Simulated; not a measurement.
# Mn2Sn2Ga6, PBE: a self-consistent calculation at fixed positions

Program: an electronic-structure code (development build), plane waves with its own PAW datasets. The cell is disordered. It was generated, and needn't be a real material.

## Input

Lengths are in Å, energies in eV and positions fractional. Keys for the starting density, mixing and convergence are left out.

```yaml
crystal:
  lattice:
    - [5.189701, 0.245776, 0.529106]
    - [0.005036, 6.543096, 0.476543]
    - [1.317477, 0.898822, 5.945022]
  atoms:
    - { symbol: Mn, position: [0.815061, 0.989352, 0.19451] }
    - { symbol: Mn, position: [0.303272, 0.040047, 0.718121] }
    - { symbol: Sn, position: [0.59959, 0.332658, 0.818867] }
    - { symbol: Sn, position: [0.722144, 0.670606, 0.984671] }
    - { symbol: Ga, position: [0.61003, 0.340864, 0.360519] }
    - { symbol: Ga, position: [0.985428, 0.534601, 0.443173] }
    - { symbol: Ga, position: [0.190537, 0.243182, 0.223475] }
    - { symbol: Ga, position: [0.844834, 0.009359, 0.620973] }
    - { symbol: Ga, position: [0.243918, 0.630506, 0.711704] }
    - { symbol: Ga, position: [0.306542, 0.850666, 0.275896] }
kpoints:
  mp_grid: { grid: [4, 3, 3], shift: [0.0, 0.5, 0.5] }
magnetization:
  spin_polarized: false
scf:
  occupations: { method: fermi_dirac }
  lower_state_search: "off"
hamiltonian:
  pseudopotentials: { kind: paw }
  xc: pbe
basis:
  ecutwfc: 420
```

## Result

- Free energy: -42538.7445 eV per cell, -4253.8745 eV per atom (its zero depends on the PAW datasets)
- Energy extrapolated to zero smearing: -42538.5338 eV per cell
- Valence electrons: 136
- k-points at the start of the run: 19
- Spin: not polarised

Electrons near each atom are the smooth valence density's integral over a sphere (radii in Å: Mn 1.40, Sn 1.40, Ga 1.40). The spheres may overlap, only waves up to 11 Å⁻¹ are summed, and the values aren't ionic charges.

| Atom | Electrons |
|---|---|
| Mn 1 | 14.15 |
| Mn 2 | 14.12 |
| Sn 3 | 12.42 |
| Sn 4 | 12.32 |
| Ga 5 | 12.04 |
| Ga 6 | 12.10 |
| Ga 7 | 12.07 |
| Ga 8 | 12.06 |
| Ga 9 | 11.99 |
| Ga 10 | 12.06 |

Long-wave Fourier components of the smooth valence density, as its integral over the cell times exp(-iG·r), in electrons:

| h k l | d, Å | Re | Im |
|---|---|---|---|
| 0 1 0 | 6.405 | 8.45 | -4.10 |
| 0 0 1 | 5.707 | -10.7 | -4.19 |
| 1 0 0 | 4.952 | -0.67 | 2.53 |
| 0 1 1 | 4.789 | -3.02 | 1.92 |
| 1 0 1 | 4.503 | -5.06 | 0.35 |
| 1 1 1 | 3.980 | -12.0 | -0.49 |
| 1 -1 0 | 3.945 | -0.91 | -11.5 |
| 1 1 0 | 3.890 | 8.02 | 6.31 |
| 0 1 -1 | 3.877 | 5.34 | 8.06 |
| 1 -1 1 | 3.446 | 29.7 | -3.95 |
| 1 0 -1 | 3.268 | -14.6 | 16.0 |
| 0 2 0 | 3.203 | 12.3 | -1.25 |
| 0 2 1 | 3.082 | 5.58 | 9.67 |
| 1 -1 -1 | 3.076 | 11.3 | 6.32 |

This state isn't known to be the ground state.
